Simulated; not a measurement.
# F6Rb2CoCl, a composed functional: a self-consistent calculation at fixed positions

Program: an electronic-structure code (development build), plane waves with its own PAW datasets. The cell is a crystal's, with a point defect. It was generated, and needn't be a real material.

## Input

Lengths are in Å, energies in eV and positions fractional. Keys for the starting density, mixing and convergence are left out.

```yaml
crystal:
  lattice:
    - [-0.05246, 4.453984, 4.41467]
    - [4.442983, -0.012394, 4.374605]
    - [4.476199, 4.447134, -0.04561]
  atoms:
    - { symbol: F, position: [0.80443, 0.191532, 0.199048] }
    - { symbol: F, position: [0.194962, 0.804247, 0.202573] }
    - { symbol: F, position: [0.200373, 0.805707, 0.801294] }
    - { symbol: F, position: [0.805604, 0.193709, 0.804582] }
    - { symbol: F, position: [0.190969, 0.194217, 0.808082] }
    - { symbol: F, position: [0.80855, 0.814911, 0.190855] }
    - { symbol: Rb, position: [0.24797, 0.249431, 0.252314] }
    - { symbol: Rb, position: [0.749524, 0.75424, 0.743641] }
    - { symbol: Co, position: [0.997334, 0.005661, 0.99914] }
    - { symbol: Cl, position: [0.448337, 0.509683, 0.575937] }
kpoints:
  mp_grid: { grid: [4, 4, 4], shift: [0.0, 0.5, 0.0] }
magnetization:
  spin_polarized: false
scf:
  occupations: { method: fermi_dirac }
  lower_state_search: "off"
hamiltonian:
  pseudopotentials: { kind: paw }
  xc: { exchange: r2scan, correlation: pbe }
basis:
  ecutwfc: 500
```

## Result

- Free energy: -17631.4740 eV per cell, -1763.1474 eV per atom (its zero depends on the PAW datasets)
- Energy extrapolated to zero smearing: -17631.2635 eV per cell
- Valence electrons: 84
- k-points at the start of the run: 32
- Spin: not polarised

Electrons near each atom are the smooth valence density's integral over a sphere (radii in Å: F 0.96, Rb 1.40, Co 1.39, Cl 1.28). The spheres may overlap, only waves up to 11 Å⁻¹ are summed, and the values aren't ionic charges.

| Atom | Electrons |
|---|---|
| F 1 | 6.77 |
| F 2 | 6.74 |
| F 3 | 6.74 |
| F 4 | 6.77 |
| F 5 | 6.79 |
| F 6 | 6.80 |
| Rb 7 | 7.43 |
| Rb 8 | 7.43 |
| Co 9 | 20.02 |
| Cl 10 | 5.99 |

Long-wave Fourier components of the smooth valence density, as its integral over the cell times exp(-iG·r), in electrons:

| h k l | d, Å | Re | Im |
|---|---|---|---|
| 1 0 0 | 5.180 | 22.9 | -1.58 |
| 0 0 1 | 5.170 | 22.4 | 2.48 |
| 0 1 0 | 5.118 | 23.2 | -0.24 |
| 1 1 1 | 5.099 | 22.9 | 0.72 |
| 0 1 1 | 4.485 | 22.1 | -3.69 |
| 1 0 1 | 4.457 | 22.6 | -0.62 |
| 1 1 0 | 4.417 | 23.2 | 1.32 |
| 1 0 -1 | 3.178 | 18.0 | 3.15 |
| 1 -1 0 | 3.168 | 18.8 | 2.85 |
| 1 1 2 | 3.155 | 17.7 | -2.06 |
| 0 1 -1 | 3.139 | 18.8 | 0.86 |
| 2 1 1 | 3.135 | 19.1 | 0.69 |
| 1 2 1 | 3.117 | 19.3 | -1.33 |
| 1 -1 -1 | 2.717 | 8.18 | -1.39 |

This state isn't known to be the ground state.
